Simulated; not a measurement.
# Hf6Hg6, r2SCAN: a self-consistent calculation at fixed positions

Program: an electronic-structure code (development build), plane waves with its own PAW datasets. The cell is a known structure type with other elements put in, at an estimated volume. It was generated, and needn't be a real material.

## Input

Lengths are in Å, energies in eV and positions fractional. Keys for the starting density, mixing and convergence are left out.

```yaml
crystal:
  lattice:
    - [3.799424, 0.0, 0.0]
    - [1.899712, -5.30324, 0.0]
    - [0.0, 0.0, -14.107503]
  atoms:
    - { symbol: Hf, position: [0.07187, 0.85626, 0.8904] }
    - { symbol: Hf, position: [0.92813, 0.14374, 0.3904] }
    - { symbol: Hf, position: [0.92813, 0.14374, 0.1096] }
    - { symbol: Hf, position: [0.07187, 0.85626, 0.6096] }
    - { symbol: Hf, position: [0.3912, 0.2176, 0.75] }
    - { symbol: Hf, position: [0.6088, 0.7824, 0.25] }
    - { symbol: Hg, position: [0.67745, 0.6451, 0.75] }
    - { symbol: Hg, position: [0.32255, 0.3549, 0.25] }
    - { symbol: Hg, position: [0.64055, 0.7189, 0.45059] }
    - { symbol: Hg, position: [0.35945, 0.2811, 0.95059] }
    - { symbol: Hg, position: [0.35945, 0.2811, 0.54941] }
    - { symbol: Hg, position: [0.64055, 0.7189, 0.04941] }
kpoints:
  mp_grid: { grid: [5, 4, 2], shift: [0.5, 0.0, 0.0] }
magnetization:
  spin_polarized: false
scf:
  occupations: { method: fermi_dirac }
  lower_state_search: "off"
hamiltonian:
  pseudopotentials: { kind: paw }
  xc: r2scan
basis:
  ecutwfc: 500
```

## Result

- Free energy: -177361.9425 eV per cell, -14780.1619 eV per atom (its zero depends on the PAW datasets)
- Energy extrapolated to zero smearing: -177361.7028 eV per cell
- Valence electrons: 276
- k-points at the start of the run: 22
- Spin: not polarised

Electrons near each atom are the smooth valence density's integral over a sphere (radii in Å: Hf 1.40, Hg 1.40). The spheres may overlap, only waves up to 11 Å⁻¹ are summed, and the values aren't ionic charges.

| Atom | Electrons |
|---|---|
| Hf 1 | 23.74 |
| Hf 2 | 23.74 |
| Hf 3 | 23.74 |
| Hf 4 | 23.74 |
| Hf 5 | 23.77 |
| Hf 6 | 23.77 |
| Hg 7 | 18.82 |
| Hg 8 | 18.82 |
| Hg 9 | 18.73 |
| Hg 10 | 18.73 |
| Hg 11 | 18.73 |
| Hg 12 | 18.73 |

Long-wave Fourier components of the smooth valence density, as its integral over the cell times exp(-iG·r), in electrons:

| h k l | d, Å | Re | Im |
|---|---|---|---|
| 0 0 2 | 7.054 | -6.61 | 0.00 |
| 0 1 0 | 5.303 | 30.5 | 0.00 |
| 0 1 1 | 4.964 | -7.08 | 0.00 |
| 0 1 -1 | 4.964 | 7.08 | 0.00 |
| 0 1 2 | 4.239 | 10.6 | 0.00 |
| 0 1 -2 | 4.239 | 10.6 | 0.00 |
| 1 0 0 | 3.577 | -9.33 | 0.00 |
| 1 1 0 | 3.577 | -9.33 | 0.00 |
| 0 0 4 | 3.527 | 13.9 | 0.00 |
| 0 1 3 | 3.518 | -23.1 | 0.00 |
| 0 1 -3 | 3.518 | 23.1 | 0.00 |
| 1 0 1 | 3.467 | 32.8 | 0.00 |
| 1 0 -1 | 3.467 | -32.8 | 0.00 |
| 1 1 1 | 3.467 | -32.8 | 0.00 |

This state isn't known to be the ground state.
